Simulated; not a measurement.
# S4C2Pd3, HSE06: a self-consistent calculation at fixed positions

Program: an electronic-structure code (development build), plane waves with its own PAW datasets. The cell is a known structure type with other elements put in, at an estimated volume. It was generated, and needn't be a real material.

## Input

Lengths are in Å, energies in eV and positions fractional. Keys for the starting density, mixing and convergence are left out.

```yaml
crystal:
  lattice:
    - [2.770555, 0.0, 4.68849]
    - [2.771659, -6.192615, 0.0]
    - [2.772763, 0.0, -4.68849]
  atoms:
    - { symbol: S, position: [0.557, 0.214, 0.22] }
    - { symbol: S, position: [0.229, 0.214, 0.566] }
    - { symbol: S, position: [0.443, 0.786, 0.78] }
    - { symbol: S, position: [0.771, 0.786, 0.434] }
    - { symbol: C, position: [0.163, 0.674, 0.163] }
    - { symbol: C, position: [0.837, 0.326, 0.837] }
    - { symbol: Pd, position: [0.5, 0.0, 0.5] }
    - { symbol: Pd, position: [0.0, 0.0, 0.5] }
    - { symbol: Pd, position: [0.5, 0.0, 0.0] }
kpoints:
  mp_grid: { grid: [2, 2, 2], shift: [0, 0, 0] }
magnetization:
  spin_polarized: false
scf:
  occupations: { method: gaussian, width: 0.0246 }
hamiltonian:
  pseudopotentials: { kind: paw }
  xc: hse06
basis:
  ecutwfc: 420
```

## Result

The hybrid ran on the mesh above. Its free energy and density were then corrected to a 4×3×4 mesh, by adding the change that a PBE run showed between the two meshes.

- Free energy: -25014.7350 eV per cell, -2779.4150 eV per atom (its zero depends on the PAW datasets)
- Valence electrons: 86
- k-points at the start of the run: 6
- Spin: not polarised

Electrons near each atom are the smooth valence density's integral over a sphere (radii in Å: S 1.32, C 1.06, Pd 1.40). The spheres may overlap, only waves up to 11 Å⁻¹ are summed, and the values aren't ionic charges.

| Atom | Electrons |
|---|---|
| S 1 | 6.27 |
| S 2 | 6.27 |
| S 3 | 6.27 |
| S 4 | 6.27 |
| C 5 | 2.77 |
| C 6 | 2.77 |
| Pd 7 | 18.77 |
| Pd 8 | 18.66 |
| Pd 9 | 18.84 |

Long-wave Fourier components of the smooth valence density, as its integral over the cell times exp(-iG·r), in electrons:

| h k l | d, Å | Re | Im |
|---|---|---|---|
| 0 1 0 | 6.193 | 49.3 | 0.00 |
| 1 0 -1 | 4.689 | -17.7 | 0.00 |
| 0 0 1 | 4.453 | -17.5 | 0.00 |
| 0 1 1 | 4.453 | -17.5 | 0.00 |
| 1 0 0 | 4.452 | -18.1 | 0.00 |
| 1 1 0 | 4.452 | -18.1 | 0.00 |
| 1 1 -1 | 3.738 | -17.4 | 0.00 |
| 1 -1 -1 | 3.738 | -17.4 | 0.00 |
| 0 1 -1 | 3.122 | -14.0 | 0.00 |
| 0 2 1 | 3.122 | -14.0 | 0.00 |
| 1 2 0 | 3.122 | -13.7 | 0.00 |
| 1 -1 0 | 3.122 | -13.7 | 0.00 |
| 0 2 0 | 3.096 | 23.5 | 0.00 |
| 1 1 1 | 2.772 | 1.32 | 0.00 |

This state isn't known to be the ground state.
